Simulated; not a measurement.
# Tm2As2, PBE: a self-consistent calculation at fixed positions

Program: an electronic-structure code (development build), plane waves with its own PAW datasets. The cell is strained, with displaced atoms. It was generated, and needn't be a real material.

## Input

Lengths are in Å, energies in eV and positions fractional. Keys for the starting density, mixing and convergence are left out.

```yaml
crystal:
  lattice:
    - [-5.676918, 2.858927, 2.882124]
    - [2.841631, 0.032071, 2.856397]
    - [2.85104, 2.861427, 0.022663]
  atoms:
    - { symbol: Tm, position: [0.998838, 0.996726, 0.996158] }
    - { symbol: Tm, position: [0.491869, 0.496278, 0.481958] }
    - { symbol: As, position: [0.255991, 0.754288, 0.766758] }
    - { symbol: As, position: [0.759611, 0.246577, 0.256732] }
kpoints:
  mp_grid: { grid: [3, 5, 5], shift: [0.0, 0.5, 0.0] }
magnetization:
  spin_polarized: false
scf:
  occupations: { method: fermi_dirac }
  lower_state_search: "off"
hamiltonian:
  pseudopotentials: { kind: paw }
  xc: pbe
basis:
  ecutwfc: 420
```

## Result

- Free energy: -35539.7703 eV per cell, -8884.9426 eV per atom (its zero depends on the PAW datasets)
- Energy extrapolated to zero smearing: -35539.4073 eV per cell
- Valence electrons: 76
- k-points at the start of the run: 38
- Spin: not polarised

Electrons near each atom are the smooth valence density's integral over a sphere (radii in Å: Tm 1.40, As 1.40). The spheres may overlap, only waves up to 11 Å⁻¹ are summed, and the values aren't ionic charges.

| Atom | Electrons |
|---|---|
| Tm 1 | 20.87 |
| Tm 2 | 20.86 |
| As 3 | 14.22 |
| As 4 | 14.16 |

Long-wave Fourier components of the smooth valence density, as its integral over the cell times exp(-iG·r), in electrons:

| h k l | d, Å | Re | Im |
|---|---|---|---|
| 1 0 0 | 6.607 | 0.34 | -0.93 |
| 1 -1 -1 | 3.441 | -1.44 | 0.79 |
| 0 0 1 | 3.430 | 0.80 | -1.55 |
| 0 1 0 | 3.426 | 0.54 | -0.04 |
| 0 1 1 | 3.316 | 11.6 | 4.68 |
| 2 0 0 | 3.304 | 11.7 | 4.06 |
| 1 0 -1 | 3.281 | 11.6 | -1.85 |
| 1 -1 0 | 3.267 | 11.6 | 1.23 |
| 1 1 0 | 2.857 | 50.0 | 0.54 |
| 1 0 1 | 2.853 | 49.7 | 0.56 |
| 2 -1 -1 | 2.842 | 49.8 | -1.40 |
| 1 1 1 | 2.642 | 1.05 | -2.06 |
| 2 0 -1 | 2.612 | -0.99 | 0.06 |
| 2 -1 0 | 2.599 | -0.81 | -1.13 |

This state isn't known to be the ground state.
